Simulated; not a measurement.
# S3Bi4Cl4, RPBE: a self-consistent calculation at fixed positions

Program: an electronic-structure code (development build), plane waves with its own PAW datasets. The cell is a crystal's, with a point defect. It was generated, and needn't be a real material.

## Input

Lengths are in Å, energies in eV and positions fractional. Keys for the starting density, mixing and convergence are left out.

```yaml
crystal:
  lattice:
    - [7.918994, -0.17812, -0.160445]
    - [-0.09182, 4.225923, -0.085319]
    - [-0.206839, -0.213367, 10.054545]
  atoms:
    - { symbol: S, position: [0.860523, 0.275945, 0.958083] }
    - { symbol: S, position: [0.698057, 0.821173, 0.429534] }
    - { symbol: S, position: [0.242593, 0.767364, 0.028818] }
    - { symbol: Bi, position: [0.129975, 0.202891, 0.861062] }
    - { symbol: Bi, position: [0.368487, 0.720811, 0.356541] }
    - { symbol: Bi, position: [0.583552, 0.221865, 0.616957] }
    - { symbol: Bi, position: [0.865833, 0.76538, 0.131228] }
    - { symbol: Cl, position: [0.535275, 0.288891, 0.20862] }
    - { symbol: Cl, position: [0.975213, 0.771788, 0.661152] }
    - { symbol: Cl, position: [0.04018, 0.288478, 0.322736] }
    - { symbol: Cl, position: [0.468161, 0.825564, 0.816396] }
kpoints:
  mp_grid: { grid: [3, 4, 2], shift: [0.0, 0.5, 0.5] }
magnetization:
  spin_polarized: false
scf:
  occupations: { method: cold, width: 0.0161 }
  lower_state_search: "off"
hamiltonian:
  pseudopotentials: { kind: paw }
  xc: rpbe
basis:
  ecutwfc: 420
```

## Result

- Free energy: -56702.3609 eV per cell, -5154.7601 eV per atom (its zero depends on the PAW datasets)
- Energy extrapolated to zero smearing: -56702.3609 eV per cell
- Valence electrons: 106
- k-points at the start of the run: 12
- Spin: not polarised

Electrons near each atom are the smooth valence density's integral over a sphere (radii in Å: S 1.32, Bi 1.40, Cl 1.28). The spheres may overlap, only waves up to 11 Å⁻¹ are summed, and the values aren't ionic charges.

| Atom | Electrons |
|---|---|
| S 1 | 5.37 |
| S 2 | 5.15 |
| S 3 | 5.13 |
| Bi 4 | 12.67 |
| Bi 5 | 12.53 |
| Bi 6 | 12.57 |
| Bi 7 | 12.49 |
| Cl 8 | 6.17 |
| Cl 9 | 6.15 |
| Cl 10 | 6.14 |
| Cl 11 | 6.16 |

Long-wave Fourier components of the smooth valence density, as its integral over the cell times exp(-iG·r), in electrons:

| h k l | d, Å | Re | Im |
|---|---|---|---|
| 0 0 1 | 10.042 | 3.14 | -3.69 |
| 1 0 0 | 7.908 | -0.58 | 0.44 |
| 1 0 -1 | 6.344 | 16.8 | -5.52 |
| 1 0 1 | 6.089 | 21.9 | -2.55 |
| 0 0 2 | 5.021 | -7.59 | 4.48 |
| 1 0 -2 | 4.322 | -22.0 | 3.92 |
| 0 1 0 | 4.220 | 6.01 | 3.55 |
| 1 0 2 | 4.160 | 27.2 | 4.82 |
| 2 0 0 | 3.954 | 12.5 | 1.10 |
| 0 1 -1 | 3.951 | -13.7 | -8.91 |
| 0 1 1 | 3.832 | 16.3 | 6.61 |
| 1 -1 0 | 3.795 | -1.16 | 1.85 |
| 2 0 -1 | 3.733 | -25.6 | 0.25 |
| 1 1 0 | 3.655 | 1.00 | 0.39 |

This state isn't known to be the ground state.
